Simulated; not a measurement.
# Cs2InCoF6, r2SCAN: a self-consistent calculation at fixed positions

Program: an electronic-structure code (development build), plane waves with its own PAW datasets. The cell is a known structure type with other elements put in, at an estimated volume. It was generated, and needn't be a real material.

## Input

Lengths are in Å, energies in eV and positions fractional. Keys for the starting density, mixing and convergence are left out.

```yaml
crystal:
  lattice:
    - [0.0, 4.341526, 4.341526]
    - [4.341526, 0.0, 4.341526]
    - [4.341526, 4.341526, 0.0]
  atoms:
    - { symbol: Cs, position: [0.25, 0.25, 0.25] }
    - { symbol: Cs, position: [0.75, 0.75, 0.75] }
    - { symbol: In, position: [0.0, 0.0, 0.0] }
    - { symbol: Co, position: [0.5, 0.5, 0.5] }
    - { symbol: F, position: [0.771, 0.229, 0.229] }
    - { symbol: F, position: [0.229, 0.771, 0.229] }
    - { symbol: F, position: [0.229, 0.771, 0.771] }
    - { symbol: F, position: [0.771, 0.229, 0.771] }
    - { symbol: F, position: [0.229, 0.229, 0.771] }
    - { symbol: F, position: [0.771, 0.771, 0.229] }
kpoints:
  mp_grid: { grid: [4, 4, 4], shift: [0.0, 0.0, 0.0] }
magnetization:
  spin_polarized: false
scf:
  occupations: { method: fermi_dirac }
  lower_state_search: "off"
hamiltonian:
  pseudopotentials: { kind: paw }
  xc: r2scan
basis:
  ecutwfc: 500
```

## Result

- Free energy: -26979.1003 eV per cell, -2697.9100 eV per atom (its zero depends on the PAW datasets)
- Energy extrapolated to zero smearing: -26978.9735 eV per cell
- Valence electrons: 90
- k-points at the start of the run: 8
- Spin: not polarised

Electrons near each atom are the smooth valence density's integral over a sphere (radii in Å: Cs 1.40, In 1.40, Co 1.39, F 0.96). The spheres may overlap, only waves up to 11 Å⁻¹ are summed, and the values aren't ionic charges.

| Atom | Electrons |
|---|---|
| Cs 1 | 6.73 |
| Cs 2 | 6.73 |
| In 3 | 12.22 |
| Co 4 | 15.90 |
| F 5 | 6.77 |
| F 6 | 6.77 |
| F 7 | 6.77 |
| F 8 | 6.77 |
| F 9 | 6.77 |
| F 10 | 6.77 |

Long-wave Fourier components of the smooth valence density, as its integral over the cell times exp(-iG·r), in electrons:

| h k l | d, Å | Re | Im |
|---|---|---|---|
| 0 0 1 | 5.013 | 0.30 | 0.00 |
| 0 1 0 | 5.013 | 0.30 | 0.00 |
| 1 0 0 | 5.013 | 0.30 | 0.00 |
| 1 1 1 | 5.013 | 0.30 | 0.00 |
| 0 1 1 | 4.341 | 26.8 | 0.00 |
| 1 0 1 | 4.341 | 26.8 | 0.00 |
| 1 1 0 | 4.341 | 26.8 | 0.00 |
| 0 1 -1 | 3.070 | 16.2 | 0.00 |
| 1 0 -1 | 3.070 | 16.2 | 0.00 |
| 1 1 2 | 3.070 | 16.2 | 0.00 |
| 1 2 1 | 3.070 | 16.2 | 0.00 |
| 1 -1 0 | 3.070 | 16.2 | 0.00 |
| 2 1 1 | 3.070 | 16.2 | 0.00 |
| 0 1 2 | 2.618 | -6.35 | 0.00 |

This state isn't known to be the ground state.
